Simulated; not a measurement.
# K2Zn2As, r2SCAN: a self-consistent calculation at fixed positions

Program: an electronic-structure code (development build), plane waves with its own PAW datasets. The cell is a crystal's, with a point defect. It was generated, and needn't be a real material.

## Input

Lengths are in Å, energies in eV and positions fractional. Keys for the starting density, mixing and convergence are left out.

```yaml
crystal:
  lattice:
    - [4.200551, 0.014577, 0.076506]
    - [-2.087652, 3.725234, -0.045287]
    - [0.185096, -0.019651, 10.31405]
  atoms:
    - { symbol: K, position: [0.000283, 0.992499, 0.011728] }
    - { symbol: K, position: [0.973796, 0.018515, 0.507697] }
    - { symbol: Zn, position: [0.33005, 0.668676, 0.757558] }
    - { symbol: Zn, position: [0.681172, 0.399507, 0.251653] }
    - { symbol: As, position: [0.313413, 0.664195, 0.262693] }
kpoints:
  mp_grid: { grid: [5, 5, 2], shift: [0.5, 0.5, 0.5] }
magnetization:
  spin_polarized: false
scf:
  occupations: { method: fermi_dirac }
  lower_state_search: "off"
hamiltonian:
  pseudopotentials: { kind: paw }
  xc: r2scan
basis:
  ecutwfc: 500
```

## Result

- Free energy: -14601.6028 eV per cell, -2920.3206 eV per atom (its zero depends on the PAW datasets)
- Energy extrapolated to zero smearing: -14601.5694 eV per cell
- Valence electrons: 57
- k-points at the start of the run: 25
- Spin: not polarised

Electrons near each atom are the smooth valence density's integral over a sphere (radii in Å: K 1.40, Zn 1.40, As 1.40). The spheres may overlap, only waves up to 11 Å⁻¹ are summed, and the values aren't ionic charges.

| Atom | Electrons |
|---|---|
| K 1 | 7.83 |
| K 2 | 7.82 |
| Zn 3 | 10.89 |
| Zn 4 | 11.37 |
| As 5 | 14.18 |

Long-wave Fourier components of the smooth valence density, as its integral over the cell times exp(-iG·r), in electrons:

| h k l | d, Å | Re | Im |
|---|---|---|---|
| 0 0 1 | 10.309 | -0.74 | -14.6 |
| 0 0 2 | 5.154 | -19.9 | 1.57 |
| 0 1 0 | 3.732 | -6.19 | 12.2 |
| 1 0 0 | 3.670 | -1.11 | -9.35 |
| 1 -1 0 | 3.648 | -1.99 | 9.36 |
| 0 1 -1 | 3.514 | 4.06 | -7.83 |
| 0 1 1 | 3.505 | -3.37 | 9.01 |
| 1 0 1 | 3.491 | 6.13 | 2.98 |
| 1 -1 1 | 3.476 | -7.19 | 1.26 |
| 0 0 3 | 3.436 | 1.48 | 10.2 |
| 1 0 -1 | 3.426 | -5.63 | -4.09 |
| 1 -1 -1 | 3.404 | 8.18 | -5.40 |
| 1 0 2 | 3.033 | 23.7 | 7.39 |
| 0 1 -2 | 3.029 | 28.1 | -8.64 |

This state isn't known to be the ground state.
